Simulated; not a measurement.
# CrCl2, HSE06: a self-consistent calculation at fixed positions

Program: an electronic-structure code (development build), plane waves with its own PAW datasets. The cell is a known structure type with other elements put in, at an estimated volume. It was generated, and needn't be a real material.

## Input

Lengths are in Å, energies in eV and positions fractional. Keys for the starting density, mixing and convergence are left out.

```yaml
crystal:
  lattice:
    - [1.806753, 3.129387, 0.0]
    - [-1.806753, 3.129387, 0.0]
    - [0.0, 0.0, 5.780603]
  atoms:
    - { symbol: Cr, position: [0.0, 0.0, 0.0] }
    - { symbol: Cl, position: [0.33333, 0.33334, 0.239] }
    - { symbol: Cl, position: [0.66667, 0.66666, 0.761] }
kpoints:
  mp_grid: { grid: [4, 4, 2], shift: [0, 0, 0] }
magnetization:
  spin_polarized: false
scf:
  occupations: { method: gaussian, width: 0.1167 }
hamiltonian:
  pseudopotentials: { kind: paw }
  xc: hse06
basis:
  ecutwfc: 420
```

## Result

The hybrid ran on the mesh above. Its free energy and density were then corrected to a 6×6×3 mesh, by adding the change that a PBE run showed between the two meshes.

- Free energy: -5538.3492 eV per cell, -1846.1164 eV per atom (its zero depends on the PAW datasets)
- Valence electrons: 28
- k-points at the start of the run: 8
- Spin: not polarised

Electrons near each atom are the smooth valence density's integral over a sphere (radii in Å: Cr 1.40, Cl 1.28). The spheres may overlap, only waves up to 11 Å⁻¹ are summed, and the values aren't ionic charges.

| Atom | Electrons |
|---|---|
| Cr 1 | 12.99 |
| Cl 2 | 6.27 |
| Cl 3 | 6.27 |

Long-wave Fourier components of the smooth valence density, as the integral over the cell of the density times exp(-iG·r), in electrons:

| h k l | d, Å | Re | Im |
|---|---|---|---|
| 0 0 1 | 5.781 | 13.0 | 0.00 |
| 0 1 0 | 3.129 | 5.80 | 0.00 |
| 1 1 0 | 3.129 | 5.80 | 0.00 |
| 1 0 0 | 3.129 | 5.80 | 0.00 |
| 0 0 2 | 2.890 | 2.66 | 0.00 |
| 0 1 1 | 2.752 | 3.30 | 0.00 |
| 0 1 -1 | 2.752 | 13.8 | 0.00 |
| 1 1 1 | 2.752 | 13.8 | 0.00 |
| 1 1 -1 | 2.752 | 3.30 | 0.00 |
| 1 0 1 | 2.752 | 3.30 | 0.00 |
| 1 0 -1 | 2.752 | 13.8 | 0.00 |
| 0 1 2 | 2.123 | 8.42 | 0.00 |
| 0 1 -2 | 2.123 | 9.26 | 0.00 |
| 1 0 2 | 2.123 | 8.42 | 0.00 |

A later search on this cell and these settings reached a state 47 meV per atom lower, so the state above isn't the ground state. Spin polarisation was switched off, and a magnetic state may lie much lower.
